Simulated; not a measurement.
# Na6Mo2O6N2, a composed functional: a self-consistent calculation at fixed positions

Program: an electronic-structure code (development build), plane waves with its own PAW datasets. The cell is strained, with displaced atoms. It was generated, and needn't be a real material.

## Input

Lengths are in Å, energies in eV and positions fractional. Keys for the starting density, mixing and convergence are left out.

```yaml
crystal:
  lattice:
    - [7.08632, 0.026279, 0.012129]
    - [0.022665, 6.112429, -0.010395]
    - [0.009438, -0.009379, 5.465688]
  atoms:
    - { symbol: Na, position: [0.246258, 0.323917, 0.982621] }
    - { symbol: Na, position: [0.257091, 0.674139, 0.482405] }
    - { symbol: Na, position: [0.756845, 0.325892, 0.988851] }
    - { symbol: Na, position: [0.741313, 0.677452, 0.484125] }
    - { symbol: Mo, position: [0.999298, 0.819187, 0.999301] }
    - { symbol: Mo, position: [0.493736, 0.166956, 0.500122] }
    - { symbol: O, position: [0.200111, 0.681826, 0.891086] }
    - { symbol: O, position: [0.293526, 0.310175, 0.398258] }
    - { symbol: O, position: [0.798583, 0.691141, 0.894421] }
    - { symbol: O, position: [0.701921, 0.304789, 0.398504] }
    - { symbol: Na, position: [0.507387, 0.839228, 0.977303] }
    - { symbol: Na, position: [0.001862, 0.166673, 0.474516] }
    - { symbol: "N", position: [0.504113, 0.16982, 0.819371] }
    - { symbol: "N", position: [0.996296, 0.827694, 0.320151] }
    - { symbol: O, position: [0.001511, 0.102804, 0.900924] }
    - { symbol: O, position: [0.50055, 0.892513, 0.396382] }
kpoints:
  mp_grid: { grid: [3, 3, 4], shift: [0.0, 0.0, 0.0] }
magnetization:
  spin_polarized: false
scf:
  occupations: { method: fermi_dirac }
  lower_state_search: "off"
hamiltonian:
  pseudopotentials: { kind: paw }
  xc: { exchange: r2scan, correlation: pbesol }
basis:
  ecutwfc: 500
```

## Result

- Free energy: -23095.2830 eV per cell, -1443.4552 eV per atom (its zero depends on the PAW datasets)
- Energy extrapolated to zero smearing: -23095.2830 eV per cell
- Valence electrons: 128
- k-points at the start of the run: 19
- Spin: not polarised

Electrons near each atom are the smooth valence density's integral over a sphere (radii in Å: Na 1.40, Mo 1.40, O 0.95, N 1.02). The spheres may overlap, only waves up to 11 Å⁻¹ are summed, and the values aren't ionic charges.

| Atom | Electrons |
|---|---|
| Na 1 | 8.51 |
| Na 2 | 8.51 |
| Na 3 | 8.50 |
| Na 4 | 8.52 |
| Mo 5 | 14.61 |
| Mo 6 | 14.54 |
| O 7 | 5.85 |
| O 8 | 5.85 |
| O 9 | 5.88 |
| O 10 | 5.81 |
| Na 11 | 8.45 |
| Na 12 | 8.45 |
| N 13 | 5.08 |
| N 14 | 5.06 |
| O 15 | 5.79 |
| O 16 | 5.84 |

Long-wave Fourier components of the smooth valence density, as its integral over the cell times exp(-iG·r), in electrons:

| h k l | d, Å | Re | Im |
|---|---|---|---|
| 1 0 0 | 7.086 | 0.02 | 0.04 |
| 0 1 0 | 6.112 | 9.62 | 0.31 |
| 0 0 1 | 5.466 | -0.14 | -0.13 |
| 1 1 0 | 4.645 | -2.08 | 11.9 |
| 1 -1 0 | 4.612 | -0.05 | -10.7 |
| 1 0 1 | 4.335 | 16.4 | 1.04 |
| 1 0 -1 | 4.321 | 15.9 | 0.79 |
| 0 1 -1 | 4.081 | -0.06 | 10.5 |
| 0 1 1 | 4.067 | -1.10 | 10.0 |
| 2 0 0 | 3.543 | 4.55 | -0.40 |
| 1 1 -1 | 3.540 | 3.84 | 2.41 |
| 1 1 1 | 3.539 | 2.54 | -0.55 |
| 1 -1 1 | 3.533 | 3.52 | -1.62 |
| 1 -1 -1 | 3.516 | 2.89 | 0.49 |

This state isn't known to be the ground state.
